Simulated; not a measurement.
# CoS4Mo2, a composed functional: a self-consistent calculation at fixed positions

Program: an electronic-structure code (development build), plane waves with its own PAW datasets. The cell is strained, with displaced atoms. It was generated, and needn't be a real material.

## Input

Lengths are in Å, energies in eV and positions fractional. Keys for the starting density, mixing and convergence are left out.

```yaml
crystal:
  lattice:
    - [-0.080972, 3.275809, -0.005529]
    - [3.886373, -1.737906, 5.153453]
    - [2.741051, -0.061732, -4.988618]
  atoms:
    - { symbol: Co, position: [0.966963, 0.998566, 0.017102] }
    - { symbol: S, position: [0.336729, 0.753355, 0.077002] }
    - { symbol: S, position: [0.742843, 0.309316, 0.997776] }
    - { symbol: S, position: [0.095806, 0.217619, 0.474004] }
    - { symbol: S, position: [0.869408, 0.797591, 0.571969] }
    - { symbol: Mo, position: [0.240953, 0.554592, 0.320387] }
    - { symbol: Mo, position: [0.706503, 0.48577, 0.664289] }
kpoints:
  mp_grid: { grid: [4, 2, 2], shift: [0, 0, 0] }
magnetization:
  spin_polarized: false
scf:
  occupations: { method: gaussian, width: 0.2899 }
hamiltonian:
  pseudopotentials: { kind: paw }
  xc:
    exchange: pbe
    correlation: pbe
    exx: { coeff: 0.331, omega: 0.151 }
basis:
  ecutwfc: 420
```

## Result

The hybrid ran on the mesh above. Its free energy and density were then corrected to a 6×3×4 mesh, by adding the change that a PBE run showed between the two meshes.

- Free energy: -18653.6267 eV per cell, -2664.8038 eV per atom (its zero depends on the PAW datasets)
- Valence electrons: 69
- k-points at the start of the run: 12
- Spin: not polarised

Electrons near each atom are the smooth valence density's integral over a sphere (radii in Å: Co 1.39, S 1.32, Mo 1.40). The spheres may overlap, only waves up to 11 Å⁻¹ are summed, and the values aren't ionic charges.

| Atom | Electrons |
|---|---|
| Co 1 | 16.63 |
| S 2 | 5.59 |
| S 3 | 5.62 |
| S 4 | 5.64 |
| S 5 | 5.82 |
| Mo 6 | 13.27 |
| Mo 7 | 13.00 |

Long-wave Fourier components of the smooth valence density, as its integral over the cell times exp(-iG·r), in electrons:

| h k l | d, Å | Re | Im |
|---|---|---|---|
| 0 1 0 | 5.847 | -6.43 | 3.24 |
| 0 0 1 | 5.178 | 4.50 | -2.96 |
| 0 1 -1 | 5.054 | 17.8 | 0.61 |
| 0 1 1 | 3.262 | 21.2 | -1.70 |
| 1 -1 0 | 3.189 | 10.5 | 3.08 |
| 0 2 -1 | 3.170 | 12.8 | 2.97 |
| 1 0 0 | 3.116 | 13.5 | 3.24 |
| 0 2 0 | 2.923 | 16.8 | -0.92 |
| 1 0 -1 | 2.861 | 22.5 | 4.81 |
| 0 1 -2 | 2.844 | 17.5 | -0.79 |
| 1 -1 1 | 2.813 | 18.4 | 6.59 |
| 1 -1 -1 | 2.627 | -6.89 | -0.95 |
| 0 0 2 | 2.589 | 10.4 | -5.66 |
| 1 -2 0 | 2.563 | 16.1 | 3.86 |

This state isn't known to be the ground state.
